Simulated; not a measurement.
# Cl7Li2MnAu2, a composed functional +U: a self-consistent calculation at fixed positions

Program: an electronic-structure code (development build), plane waves with its own PAW datasets. The cell is a crystal's, with a point defect. It was generated, and needn't be a real material.

## Input

Lengths are in Å, energies in eV and positions fractional. Keys for the starting density, mixing and convergence are left out.

```yaml
crystal:
  lattice:
    - [-0.023664, 6.845053, -0.072441]
    - [6.409616, -3.447024, -0.092244]
    - [2.802165, 0.055217, -5.851356]
  atoms:
    - { symbol: Cl, position: [0.213894, 0.236574, 0.809816], spin: 0.0 }
    - { symbol: Cl, position: [0.953716, 0.762754, 0.671827], spin: 0.0 }
    - { symbol: Cl, position: [0.762159, 0.771652, 0.17149], spin: 0.0 }
    - { symbol: Cl, position: [0.999153, 0.206841, 0.344051], spin: 0.0 }
    - { symbol: Li, position: [0.007054, 0.010321, 0.734743], spin: 0.0 }
    - { symbol: Li, position: [0.992822, 0.981543, 0.263691], spin: 0.0 }
    - { symbol: Cl, position: [0.445458, 0.800133, 0.533666], spin: 0.0 }
    - { symbol: Mn, position: [0.660821, 0.224963, 0.936765], spin: 4.5 }
    - { symbol: Cl, position: [0.538704, 0.227687, 0.442977], spin: 0.0 }
    - { symbol: Cl, position: [0.347316, 0.78216, 0.040713], spin: 0.0 }
    - { symbol: Au, position: [0.508457, 0.543622, 0.487611], spin: 0.0 }
    - { symbol: Au, position: [0.99603, 0.481357, 0.01144], spin: 0.0 }
kpoints:
  mp_grid: { grid: [3, 3, 3], shift: [0.5, 0.5, 0.0] }
magnetization:
  spin_polarized: true
scf:
  occupations: { method: fermi_dirac }
  lower_state_search: "off"
hamiltonian:
  pseudopotentials: { kind: paw }
  xc:
    exchange: { pbe: { weight: 1.0, kappa: 0.961, mu: 0.1274 } }
    correlation: { pbe: 1.0 }
  hubbard:
    projectors: all-electron-ortho-atomic
    sites: [{ species: Mn, l: d, u_eff: 6.33 }]
total_charge: -1
basis:
  ecutwfc: 420
```

## Result

- Free energy: -37682.4816 eV per cell, -3140.2068 eV per atom (its zero depends on the PAW datasets)
- Energy extrapolated to zero smearing: -37682.4242 eV per cell
- Valence electrons: 109
- k-points at the start of the run: 14
- Spin: collinear
- Total spin moment of the cell: about 5.7 μB

Electrons near each atom are the smooth valence density's integral over a sphere (radii in Å: Cl 1.28, Li 1.40, Mn 1.40, Au 1.40). The spheres may overlap, only waves up to 11 Å⁻¹ are summed, and the values aren't ionic charges. The spin moments are the program's own, from other spheres that don't overlap.

| Atom | Electrons | Spin moment, μB |
|---|---|---|
| Cl 1 | 6.42 | 0.01 |
| Cl 2 | 6.35 | 0.06 |
| Cl 3 | 6.59 | 0.00 |
| Cl 4 | 6.41 | 0.04 |
| Li 5 | 4.40 | 0.00 |
| Li 6 | 4.18 | 0.00 |
| Cl 7 | 6.35 | 0.00 |
| Mn 8 | 13.76 | 4.49 |
| Cl 9 | 6.20 | 0.01 |
| Cl 10 | 6.28 | 0.00 |
| Au 11 | 18.30 | 0.00 |
| Au 12 | 18.02 | 0.14 |

Eigenvalues of the Hubbard occupation matrices (spin up; spin down):

- Mn 8 3d: 0.99 1.00 1.00 1.00 1.00; 0.01 0.01 0.02 0.04 0.06

Long-wave Fourier components of the smooth valence density, as its integral over the cell times exp(-iG·r), in electrons:

| h k l | d, Å | Re | Im |
|---|---|---|---|
| 1 -1 0 | 5.914 | -3.48 | 2.82 |
| 1 0 0 | 5.830 | -3.38 | 8.91 |
| 0 0 1 | 5.793 | 4.99 | 0.86 |
| 0 1 0 | 5.714 | -18.0 | -4.56 |
| 0 1 1 | 5.486 | 3.45 | -9.78 |
| 1 0 1 | 4.740 | 30.5 | 5.43 |
| 1 -1 -1 | 4.667 | -46.1 | -1.46 |
| 1 -1 1 | 3.756 | -27.4 | -6.13 |
| 1 0 -1 | 3.678 | 19.6 | 5.66 |
| 1 -2 -1 | 3.555 | 27.3 | -3.43 |
| 1 1 1 | 3.549 | -25.6 | 6.65 |
| 2 -1 0 | 3.422 | 2.03 | -3.43 |
| 0 1 -1 | 3.378 | -4.49 | -12.0 |
| 1 -2 0 | 3.352 | 8.00 | -13.7 |

This state isn't known to be the ground state.
